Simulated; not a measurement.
# Fe2O2Cl2, r2SCANh: a self-consistent calculation at fixed positions

Program: an electronic-structure code (development build), plane waves with its own PAW datasets. The cell is a known structure type with other elements put in, at an estimated volume. It was generated, and needn't be a real material.

## Input

Lengths are in Å, energies in eV and positions fractional. Keys for the starting density, mixing and convergence are left out.

```yaml
crystal:
  lattice:
    - [3.610533, 0.0, 0.0]
    - [0.0, 3.232742, 0.0]
    - [0.0, 0.0, 8.057945]
  atoms:
    - { symbol: Fe, position: [0.25, 0.25, 0.104], spin: 4.0 }
    - { symbol: Fe, position: [0.75, 0.75, 0.896], spin: -4.0 }
    - { symbol: O, position: [0.25, 0.75, 0.963], spin: 0.0 }
    - { symbol: O, position: [0.75, 0.25, 0.037], spin: 0.0 }
    - { symbol: Cl, position: [0.25, 0.75, 0.328], spin: 0.0 }
    - { symbol: Cl, position: [0.75, 0.25, 0.672], spin: 0.0 }
kpoints:
  mp_grid: { grid: [3, 3, 1], shift: [0, 0, 0] }
magnetization:
  spin_polarized: true
scf:
  occupations: { method: cold, width: 0.0121 }
hamiltonian:
  pseudopotentials: { kind: paw }
  xc: r2scanh
basis:
  ecutwfc: 500
```

## Result

The hybrid ran on the mesh above. Its free energy and density were then corrected to a 5×6×3 mesh, by adding the change that an r2SCAN run showed between the two meshes.

- Free energy: -12276.9093 eV per cell, -2046.1516 eV per atom (its zero depends on the PAW datasets)
- Valence electrons: 58
- k-points at the start of the run: 4
- Spin: collinear
- Total spin moment of the cell: about 0.0 μB

Electrons near each atom are the smooth valence density's integral over a sphere (radii in Å: Fe 1.40, O 0.95, Cl 1.28). The spheres may overlap, only waves up to 11 Å⁻¹ are summed, and the values aren't ionic charges. The spin moments are the program's own, from other spheres that don't overlap.

| Atom | Electrons | Spin moment, μB |
|---|---|---|
| Fe 1 | 16.04 | 3.85 |
| Fe 2 | 16.04 | -3.85 |
| O 3 | 5.91 | -0.01 |
| O 4 | 5.91 | 0.01 |
| Cl 5 | 6.23 | 0.20 |
| Cl 6 | 6.23 | -0.20 |

Long-wave Fourier components of the smooth valence density, as its integral over the cell times exp(-iG·r), in electrons:

| h k l | d, Å | Re | Im |
|---|---|---|---|
| 0 0 1 | 8.058 | 28.9 | 0.00 |
| 0 0 2 | 4.029 | 10.5 | 0.00 |
| 1 0 1 | 3.295 | -19.0 | 0.00 |
| 1 0 -1 | 3.295 | 19.0 | 0.00 |
| 0 1 1 | 3.000 | -9.35 | 0.00 |
| 0 1 -1 | 3.000 | 9.35 | 0.00 |
| 1 0 2 | 2.689 | -11.7 | 0.00 |
| 1 0 -2 | 2.689 | 11.7 | 0.00 |
| 0 0 3 | 2.686 | 4.38 | 0.00 |
| 0 1 2 | 2.521 | -27.2 | 0.00 |
| 0 1 -2 | 2.521 | 27.2 | 0.00 |
| 1 1 0 | 2.408 | -7.08 | 0.00 |
| 1 -1 0 | 2.408 | 7.08 | 0.00 |
| 1 1 1 | 2.308 | -9.77 | 0.00 |

This state isn't known to be the ground state. A hybrid can settle in a wrong state on a partly filled d or f shell, so these values are doubtful.
